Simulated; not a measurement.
# Zn2Rb6, a composed functional: a self-consistent calculation at fixed positions

Program: an electronic-structure code (development build), plane waves with its own PAW datasets. The cell is a known structure type with other elements put in, at an estimated volume. It was generated, and needn't be a real material.

## Input

Lengths are in Å, energies in eV and positions fractional. Keys for the starting density, mixing and convergence are left out.

```yaml
crystal:
  lattice:
    - [7.263905, 0.0, 0.0]
    - [-3.631952, 6.290727, 0.0]
    - [0.0, 0.0, 5.878828]
  atoms:
    - { symbol: Zn, position: [0.3333, 0.6667, 0.25] }
    - { symbol: Zn, position: [0.6666, 0.3333, 0.75] }
    - { symbol: Rb, position: [0.833, 0.666, 0.25] }
    - { symbol: Rb, position: [0.167, 0.833, 0.75] }
    - { symbol: Rb, position: [0.334, 0.167, 0.25] }
    - { symbol: Rb, position: [0.167, 0.334, 0.75] }
    - { symbol: Rb, position: [0.833, 0.167, 0.25] }
    - { symbol: Rb, position: [0.666, 0.833, 0.75] }
kpoints:
  mp_grid: { grid: [3, 3, 3], shift: [0.0, 0.0, 0.0] }
magnetization:
  spin_polarized: false
scf:
  occupations: { method: fermi_dirac, width: 0.0112 }
  lower_state_search: "off"
hamiltonian:
  pseudopotentials: { kind: paw }
  xc:
    exchange: { pbe: { weight: 1.0, kappa: 0.826, mu: 0.1345 } }
    correlation: pbesol
basis:
  ecutwfc: 420
```

## Result

- Free energy: -25912.0499 eV per cell, -3239.0062 eV per atom (its zero depends on the PAW datasets)
- Energy extrapolated to zero smearing: -25912.0470 eV per cell
- Valence electrons: 78
- k-points at the start of the run: 8
- Spin: not polarised

Electrons near each atom are the smooth valence density's integral over a sphere (radii in Å: Zn 1.40, Rb 1.40). The spheres may overlap, only waves up to 11 Å⁻¹ are summed, and the values aren't ionic charges.

| Atom | Electrons |
|---|---|
| Zn 1 | 11.01 |
| Zn 2 | 11.01 |
| Rb 3 | 7.51 |
| Rb 4 | 7.51 |
| Rb 5 | 7.51 |
| Rb 6 | 7.51 |
| Rb 7 | 7.51 |
| Rb 8 | 7.51 |

Long-wave Fourier components of the smooth valence density, as its integral over the cell times exp(-iG·r), in electrons:

| h k l | d, Å | Re | Im |
|---|---|---|---|
| 0 1 0 | 6.291 | -3.98 | 0.00 |
| 1 0 0 | 6.291 | -3.99 | 0.00 |
| 1 -1 0 | 6.291 | -3.99 | 0.00 |
| 0 1 1 | 4.295 | 7.13 | 0.00 |
| 0 1 -1 | 4.295 | -7.13 | 0.00 |
| 1 0 1 | 4.295 | -7.13 | -0.01 |
| 1 0 -1 | 4.295 | 7.13 | 0.01 |
| 1 -1 1 | 4.295 | 7.13 | 0.01 |
| 1 -1 -1 | 4.295 | -7.13 | -0.01 |
| 1 1 0 | 3.632 | 8.36 | 0.01 |
| 1 -2 0 | 3.632 | 8.36 | 0.01 |
| 2 -1 0 | 3.632 | 8.36 | 0.01 |
| 0 2 0 | 3.145 | -21.6 | 0.00 |
| 2 0 0 | 3.145 | -21.6 | -0.01 |

This state isn't known to be the ground state.
